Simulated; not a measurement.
# As6Ta2O2, a composed functional: a self-consistent calculation at fixed positions

Program: an electronic-structure code (development build), plane waves with its own PAW datasets. The cell is a known structure type with other elements put in, then strained and with its atoms displaced. It was generated, and needn't be a real material.

## Input

Lengths are in Å, energies in eV and positions fractional. Keys for the starting density, mixing and convergence are left out.

```yaml
crystal:
  lattice:
    - [3.076891, 5.315198, -0.015058]
    - [-3.007113, 5.274912, -0.021728]
    - [0.005937, -0.0189, 5.412088]
  atoms:
    - { symbol: As, position: [0.151881, 0.155265, 0.272871] }
    - { symbol: As, position: [0.801497, 0.334356, 0.740095] }
    - { symbol: As, position: [0.63888, 0.178784, 0.268778] }
    - { symbol: As, position: [0.841932, 0.814374, 0.750514] }
    - { symbol: As, position: [0.175909, 0.68169, 0.224523] }
    - { symbol: As, position: [0.329637, 0.831377, 0.75089] }
    - { symbol: Ta, position: [0.65837, 0.666671, 0.24473] }
    - { symbol: Ta, position: [0.363255, 0.301195, 0.752954] }
    - { symbol: O, position: [0.003579, 0.011659, 0.980353] }
    - { symbol: O, position: [0.991747, 0.006518, 0.495107] }
kpoints:
  mp_grid: { grid: [4, 4, 4], shift: [0.0, 0.0, 0.5] }
magnetization:
  spin_polarized: false
scf:
  occupations: { method: fermi_dirac, width: 0.0274 }
  lower_state_search: "off"
hamiltonian:
  pseudopotentials: { kind: paw }
  xc: { exchange: { rpbe: 0.15, pbe: 0.85 }, correlation: pbe }
basis:
  ecutwfc: 420
```

## Result

- Free energy: -50136.8301 eV per cell, -5013.6830 eV per atom (its zero depends on the PAW datasets)
- Energy extrapolated to zero smearing: -50136.8198 eV per cell
- Valence electrons: 128
- k-points at the start of the run: 32
- Spin: not polarised

Electrons near each atom are the smooth valence density's integral over a sphere (radii in Å: As 1.40, Ta 1.40, O 0.95). The spheres may overlap, only waves up to 11 Å⁻¹ are summed, and the values aren't ionic charges.

| Atom | Electrons |
|---|---|
| As 1 | 13.98 |
| As 2 | 13.96 |
| As 3 | 13.88 |
| As 4 | 13.85 |
| As 5 | 13.89 |
| As 6 | 13.93 |
| Ta 7 | 10.74 |
| Ta 8 | 10.76 |
| O 9 | 5.64 |
| O 10 | 5.66 |

Long-wave Fourier components of the smooth valence density, as its integral over the cell times exp(-iG·r), in electrons:

| h k l | d, Å | Re | Im |
|---|---|---|---|
| 0 0 1 | 5.412 | -1.52 | 0.87 |
| 1 0 0 | 5.305 | 8.48 | 0.60 |
| 1 1 0 | 5.295 | 18.0 | -0.93 |
| 0 1 0 | 5.245 | 14.8 | -0.08 |
| 1 1 -1 | 3.798 | -2.61 | 2.19 |
| 1 0 -1 | 3.792 | 8.19 | -1.88 |
| 1 0 1 | 3.786 | -7.70 | -2.59 |
| 0 1 -1 | 3.777 | 3.05 | 5.11 |
| 1 1 1 | 3.772 | 3.60 | 1.00 |
| 0 1 1 | 3.756 | -7.18 | 4.58 |
| 2 1 0 | 3.071 | 1.12 | -4.96 |
| 1 -1 0 | 3.042 | 1.38 | -8.15 |
| 1 2 0 | 3.036 | 2.31 | -2.02 |
| 0 0 2 | 2.706 | -57.6 | 1.96 |

This state isn't known to be the ground state.
